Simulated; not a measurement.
# Ho2Br2N4H4, a composed functional: a self-consistent calculation at fixed positions

Program: an electronic-structure code (development build), plane waves with its own PAW datasets. The cell is a known structure type with other elements put in, then strained and with its atoms displaced. It was generated, and needn't be a real material.

## Input

Lengths are in Å, energies in eV and positions fractional. Keys for the starting density, mixing and convergence are left out.

```yaml
crystal:
  lattice:
    - [6.584172, -0.101231, -0.027139]
    - [-0.059017, 3.672761, 0.055825]
    - [-2.083351, 0.129084, 6.429316]
  atoms:
    - { symbol: Ho, position: [0.280751, 0.265148, 0.119077] }
    - { symbol: Ho, position: [0.720174, 0.752556, 0.907822] }
    - { symbol: Br, position: [0.234893, 0.752158, 0.427457] }
    - { symbol: Br, position: [0.773057, 0.247578, 0.564075] }
    - { symbol: "N", position: [0.108501, 0.723395, 0.908981] }
    - { symbol: "N", position: [0.895015, 0.240087, 0.087369] }
    - { symbol: H, position: [0.135218, 0.75457, 0.774055] }
    - { symbol: H, position: [0.885966, 0.282291, 0.243715] }
    - { symbol: "N", position: [0.554216, 0.765193, 0.151143] }
    - { symbol: "N", position: [0.44357, 0.258444, 0.831105] }
    - { symbol: H, position: [0.63746, 0.727934, 0.298374] }
    - { symbol: H, position: [0.346645, 0.26387, 0.708373] }
kpoints:
  mp_grid: { grid: [3, 5, 3], shift: [0.5, 0.5, 0.0] }
magnetization:
  spin_polarized: false
scf:
  occupations: { method: fermi_dirac }
  lower_state_search: standard
hamiltonian:
  pseudopotentials: { kind: paw }
  xc: { exchange: r2scan, correlation: pbesol }
basis:
  ecutwfc: 500
```

## Result

- Free energy: -29888.9362 eV per cell, -2490.7447 eV per atom (its zero depends on the PAW datasets)
- Energy extrapolated to zero smearing: -29888.6966 eV per cell
- Valence electrons: 80
- k-points at the start of the run: 23
- Spin: not polarised

Electrons near each atom are the smooth valence density's integral over a sphere (radii in Å: Ho 1.40, Br 1.40, N 1.02, H 0.66). The spheres may overlap, only waves up to 11 Å⁻¹ are summed, and the values aren't ionic charges.

| Atom | Electrons |
|---|---|
| Ho 1 | 18.82 |
| Ho 2 | 18.88 |
| Br 3 | 6.15 |
| Br 4 | 6.10 |
| N 5 | 4.95 |
| N 6 | 4.91 |
| H 7 | 1.03 |
| H 8 | 0.83 |
| N 9 | 4.97 |
| N 10 | 5.01 |
| H 11 | 1.05 |
| H 12 | 1.29 |

Long-wave Fourier components of the smooth valence density, as its integral over the cell times exp(-iG·r), in electrons:

| h k l | d, Å | Re | Im |
|---|---|---|---|
| 0 0 1 | 6.418 | 31.2 | -2.36 |
| 1 0 0 | 6.254 | -6.87 | -0.27 |
| 1 0 -1 | 5.398 | 13.2 | 1.35 |
| 1 0 1 | 3.911 | -19.3 | 1.84 |
| 0 1 0 | 3.670 | -1.53 | 0.00 |
| 1 0 -2 | 3.304 | 20.1 | 4.70 |
| 2 0 -1 | 3.236 | -16.0 | -2.62 |
| 0 1 1 | 3.228 | -13.2 | 2.10 |
| 0 0 2 | 3.209 | 9.06 | -1.01 |
| 1 -1 0 | 3.194 | 18.9 | 2.39 |
| 0 1 -1 | 3.145 | 11.0 | 1.59 |
| 1 1 0 | 3.137 | -19.1 | 1.85 |
| 2 0 0 | 3.127 | -24.8 | 0.46 |
| 1 -1 -1 | 3.098 | 16.6 | 3.65 |

This state isn't known to be the ground state.
